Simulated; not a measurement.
# Au2Gd2, PBE +U: a self-consistent calculation at fixed positions

Program: an electronic-structure code (development build), plane waves with its own PAW datasets. The cell matches entry 2310076 of the Crystallography Open Database, at 1.006 times its volume per atom.

## Input

Lengths are in Å, energies in eV and positions fractional. Keys for the starting density, mixing and convergence are left out.

```yaml
crystal:
  lattice:
    - [3.60814671, 0.0, 3.60814671]
    - [0.0, 3.60814671, 0.0]
    - [3.60814671, 0.0, -3.60814671]
  atoms:
    - { symbol: Au, position: [0.0, 0.0, 0.0] }
    - { symbol: Au, position: [0.5, 0.0, 0.5] }
    - { symbol: Gd, position: [0.0, 0.5, 0.5], spin: 7.0 }
    - { symbol: Gd, position: [0.5, 0.5, 0.0], spin: -7.0 }
kpoints:
  mp_grid: { grid: [4, 5, 4], shift: [0.0, 0.0, 0.0] }
magnetization:
  spin_polarized: true
scf:
  occupations: { method: gaussian, width: 0.013 }
hamiltonian:
  pseudopotentials: { kind: paw }
  xc: pbe
  hubbard:
    projectors: all-electron-ortho-atomic
    sites: [{ species: Gd, l: f, u_eff: 7.0 }]
basis:
  ecutwfc: 420
```

## Result

- Free energy: -44966.0400 eV per cell, -11241.5100 eV per atom (its zero depends on the PAW datasets)
- Energy extrapolated to zero smearing: -44966.0398 eV per cell
- Valence electrons: 74
- k-points at the start of the run: 18
- Spin: collinear
- Total spin moment of the cell: about 0.0 μB

Electrons near each atom are the smooth valence density's integral over a sphere (radii in Å: Au 1.40, Gd 1.40). The spheres may overlap, only waves up to 11 Å⁻¹ are summed, and the values aren't ionic charges. The spin moments are the program's own, from other spheres that don't overlap.

| Atom | Electrons | Spin moment, μB |
|---|---|---|
| Au 1 | 17.88 | 0.00 |
| Au 2 | 17.88 | 0.00 |
| Gd 3 | 15.69 | 7.18 |
| Gd 4 | 15.69 | -7.18 |

Long-wave Fourier components of the smooth valence density, as its integral over the cell times exp(-iG·r), in electrons:

| h k l | d, Å | Re | Im |
|---|---|---|---|
| 0 1 0 | 3.608 | 3.18 | 0.00 |
| 1 0 1 | 3.608 | 3.19 | 0.00 |
| 1 0 -1 | 3.608 | 3.19 | 0.00 |
| 0 0 2 | 2.551 | 37.5 | 0.00 |
| 1 1 1 | 2.551 | 37.5 | 0.00 |
| 1 1 -1 | 2.551 | 37.5 | 0.00 |
| 1 -1 1 | 2.551 | 37.5 | 0.00 |
| 1 -1 -1 | 2.551 | 37.5 | 0.00 |
| 2 0 0 | 2.551 | 37.5 | 0.00 |
| 0 1 2 | 2.083 | 0.95 | 0.00 |
| 0 1 -2 | 2.083 | 0.95 | 0.00 |
| 2 1 0 | 2.083 | 0.95 | 0.00 |
| 2 -1 0 | 2.083 | 0.95 | 0.00 |
| 0 2 0 | 1.804 | 22.4 | 0.00 |

This state isn't known to be the ground state.
